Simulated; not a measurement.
# CuS, PBE: a self-consistent calculation at fixed positions

Program: an electronic-structure code (development build), plane waves with its own PAW datasets. The cell is a known structure type with other elements put in, at an estimated volume. It was generated, and needn't be a real material.

## Input

Lengths are in Å, energies in eV and positions fractional. Keys for the starting density, mixing and convergence are left out.

```yaml
crystal:
  lattice:
    - [0.0, 2.66831289, 2.66831289]
    - [2.66831289, 0.0, 2.66831289]
    - [2.66831289, 2.66831289, 0.0]
  atoms:
    - { symbol: Cu, position: [0.0, 0.0, 0.0], spin: 1.0 }
    - { symbol: S, position: [0.25, 0.25, 0.25] }
kpoints:
  mp_grid: { grid: [6, 6, 6], shift: [0.0, 0.0, 0.0] }
magnetization:
  spin_polarized: true
scf:
  occupations: { method: fermi_dirac }
hamiltonian:
  pseudopotentials: { kind: paw }
  xc: pbe
basis:
  ecutwfc: 420
```

## Result

- Free energy: -7527.6071 eV per cell, -3763.8035 eV per atom (its zero depends on the PAW datasets)
- Energy extrapolated to zero smearing: -7527.5745 eV per cell
- Valence electrons: 25
- k-points at the start of the run: 16
- Spin: collinear, with every site's spin moment under 0.01 μB

Electrons near each atom are the smooth valence density's integral over a sphere (radii in Å: Cu 1.40, S 1.32). The spheres may overlap, only waves up to 11 Å⁻¹ are summed, and the values aren't ionic charges.

| Atom | Electrons |
|---|---|
| Cu 1 | 18.68 |
| S 2 | 5.33 |

Long-wave Fourier components of the smooth valence density, as its integral over the cell times exp(-iG·r), in electrons:

| h k l | d, Å | Re | Im |
|---|---|---|---|
| 0 0 1 | 3.081 | 14.7 | -2.70 |
| 0 1 0 | 3.081 | 14.7 | -2.70 |
| 1 0 0 | 3.081 | 14.7 | -2.70 |
| 1 1 1 | 3.081 | 14.7 | 2.70 |
| 0 1 1 | 2.668 | 11.6 | 0.00 |
| 1 0 1 | 2.668 | 11.6 | 0.00 |
| 1 1 0 | 2.668 | 11.6 | 0.00 |
| 0 1 -1 | 1.887 | 11.4 | 0.00 |
| 1 0 -1 | 1.887 | 11.4 | 0.00 |
| 1 1 2 | 1.887 | 11.4 | 0.00 |
| 1 2 1 | 1.887 | 11.4 | 0.00 |
| 1 -1 0 | 1.887 | 11.4 | 0.00 |
| 2 1 1 | 1.887 | 11.4 | 0.00 |
| 0 1 2 | 1.609 | 9.28 | 0.10 |

This state isn't known to be the ground state.
